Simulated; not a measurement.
# In2Os2O8, PBE: a self-consistent calculation at fixed positions

Program: an electronic-structure code (development build), plane waves with its own PAW datasets. The cell is a known structure type with other elements put in, then strained and with its atoms displaced. It was generated, and needn't be a real material.

## Input

Lengths are in Å, energies in eV and positions fractional. Keys for the starting density, mixing and convergence are left out.

```yaml
crystal:
  lattice:
    - [2.809216, 4.41701, -0.128672]
    - [2.783723, -4.399784, 0.098594]
    - [0.034502, 0.17615, -6.446333]
  atoms:
    - { symbol: In, position: [0.99412, 0.994707, 0.994272] }
    - { symbol: In, position: [0.021573, 0.030424, 0.493823] }
    - { symbol: Os, position: [0.369767, 0.64276, 0.737205] }
    - { symbol: Os, position: [0.63363, 0.369736, 0.258836] }
    - { symbol: O, position: [0.736935, 0.781514, 0.740367] }
    - { symbol: O, position: [0.2623, 0.205196, 0.244183] }
    - { symbol: O, position: [0.783636, 0.737985, 0.242013] }
    - { symbol: O, position: [0.206404, 0.251325, 0.737517] }
    - { symbol: O, position: [0.777655, 0.249363, 0.051344] }
    - { symbol: O, position: [0.231364, 0.736898, 0.546468] }
    - { symbol: O, position: [0.239941, 0.733404, 0.965963] }
    - { symbol: O, position: [0.757085, 0.248685, 0.45625] }
kpoints:
  mp_grid: { grid: [4, 4, 3], shift: [0.0, 0.0, 0.0] }
magnetization:
  spin_polarized: false
scf:
  occupations: { method: fermi_dirac }
  lower_state_search: "off"
hamiltonian:
  pseudopotentials: { kind: paw }
  xc: pbe
basis:
  ecutwfc: 420
```

## Result

- Free energy: -38491.1642 eV per cell, -3207.5970 eV per atom (its zero depends on the PAW datasets)
- Energy extrapolated to zero smearing: -38491.0204 eV per cell
- Valence electrons: 106
- k-points at the start of the run: 26
- Spin: not polarised

Electrons near each atom are the smooth valence density's integral over a sphere (radii in Å: In 1.40, Os 1.40, O 0.95). The spheres may overlap, only waves up to 11 Å⁻¹ are summed, and the values aren't ionic charges.

| Atom | Electrons |
|---|---|
| In 1 | 11.84 |
| In 2 | 11.97 |
| Os 3 | 16.95 |
| Os 4 | 16.92 |
| O 5 | 5.89 |
| O 6 | 5.91 |
| O 7 | 5.89 |
| O 8 | 5.86 |
| O 9 | 5.83 |
| O 10 | 5.91 |
| O 11 | 5.79 |
| O 12 | 5.84 |

Long-wave Fourier components of the smooth valence density, as its integral over the cell times exp(-iG·r), in electrons:

| h k l | d, Å | Re | Im |
|---|---|---|---|
| 0 0 1 | 6.439 | -2.08 | -0.56 |
| 1 0 0 | 4.733 | 7.27 | -0.72 |
| 0 1 0 | 4.709 | 4.99 | -0.97 |
| 1 -1 0 | 4.404 | 15.5 | 1.31 |
| 1 0 1 | 3.884 | 22.6 | 1.57 |
| 0 1 -1 | 3.837 | 22.5 | 1.81 |
| 0 1 1 | 3.766 | -20.3 | 2.37 |
| 1 0 -1 | 3.747 | -19.3 | 1.55 |
| 1 -1 1 | 3.728 | -26.6 | -0.14 |
| 1 -1 -1 | 3.548 | 25.5 | -0.01 |
| 0 0 2 | 3.220 | -5.58 | -2.41 |
| 1 1 0 | 2.796 | 30.3 | -2.85 |
| 1 0 2 | 2.710 | 22.7 | -0.60 |
| 0 1 -2 | 2.682 | 19.6 | -2.30 |

This state isn't known to be the ground state.
